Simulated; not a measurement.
# Br2F6Ba2Sb2, a composed functional: a self-consistent calculation at fixed positions

Program: an electronic-structure code (development build), plane waves with its own PAW datasets. The cell is a known structure type with other elements put in, at an estimated volume. It was generated, and needn't be a real material.

## Input

Lengths are in Å, energies in eV and positions fractional. Keys for the starting density, mixing and convergence are left out.

```yaml
crystal:
  lattice:
    - [7.668465, 0.0, 0.0]
    - [-1.044928, 4.29297, 0.0]
    - [-3.019895, -2.39428, 7.962986]
  atoms:
    - { symbol: Br, position: [0.7687, 0.4343, 0.0704] }
    - { symbol: Br, position: [0.2313, 0.5657, 0.9296] }
    - { symbol: F, position: [0.435, 0.403, 0.32] }
    - { symbol: F, position: [0.565, 0.597, 0.68] }
    - { symbol: Ba, position: [0.6864, 0.0097, 0.3447] }
    - { symbol: Ba, position: [0.3136, 0.9903, 0.6553] }
    - { symbol: Sb, position: [0.1626, 0.3091, 0.2099] }
    - { symbol: Sb, position: [0.8374, 0.6909, 0.7901] }
    - { symbol: F, position: [0.125, 0.306, 0.415] }
    - { symbol: F, position: [0.875, 0.694, 0.585] }
    - { symbol: F, position: [0.236, 0.764, 0.301] }
    - { symbol: F, position: [0.764, 0.236, 0.699] }
kpoints:
  mp_grid: { grid: [3, 5, 3], shift: [0.0, 0.5, 0.0] }
magnetization:
  spin_polarized: false
scf:
  occupations: { method: fermi_dirac }
  lower_state_search: "off"
hamiltonian:
  pseudopotentials: { kind: paw }
  xc: { exchange: { b88: 0.39, rpw86: 0.61 }, correlation: lda }
basis:
  ecutwfc: 420
```

## Result

- Free energy: -35916.8120 eV per cell, -2993.0677 eV per atom (its zero depends on the PAW datasets)
- Energy extrapolated to zero smearing: -35916.6892 eV per cell
- Valence electrons: 106
- k-points at the start of the run: 23
- Spin: not polarised

Electrons near each atom are the smooth valence density's integral over a sphere (radii in Å: Br 1.40, F 0.96, Ba 1.40, Sb 1.40). The spheres may overlap, only waves up to 11 Å⁻¹ are summed, and the values aren't ionic charges.

| Atom | Electrons |
|---|---|
| Br 1 | 6.13 |
| Br 2 | 6.13 |
| F 3 | 6.81 |
| F 4 | 6.81 |
| Ba 5 | 7.31 |
| Ba 6 | 7.31 |
| Sb 7 | 13.66 |
| Sb 8 | 13.66 |
| F 9 | 6.78 |
| F 10 | 6.78 |
| F 11 | 6.81 |
| F 12 | 6.81 |

Long-wave Fourier components of the smooth valence density, as its integral over the cell times exp(-iG·r), in electrons:

| h k l | d, Å | Re | Im |
|---|---|---|---|
| 0 0 1 | 7.963 | -12.7 | 0.00 |
| 1 0 0 | 6.821 | 7.54 | 0.00 |
| 1 0 -1 | 6.675 | 31.8 | 0.00 |
| 1 0 1 | 4.382 | -23.2 | 0.00 |
| 1 0 -2 | 4.266 | -4.62 | 0.00 |
| 0 1 -1 | 4.176 | 14.7 | 0.00 |
| 1 -1 0 | 4.166 | 9.17 | 0.00 |
| 0 1 0 | 4.111 | -18.5 | 0.00 |
| 0 0 2 | 3.982 | -28.5 | 0.00 |
| 1 -1 1 | 3.763 | 17.5 | 0.00 |
| 2 0 -1 | 3.724 | 17.3 | 0.00 |
| 1 -1 -1 | 3.624 | -24.2 | 0.00 |
| 2 0 0 | 3.410 | -24.9 | 0.00 |
| 0 1 -2 | 3.389 | 4.94 | 0.00 |

This state isn't known to be the ground state.
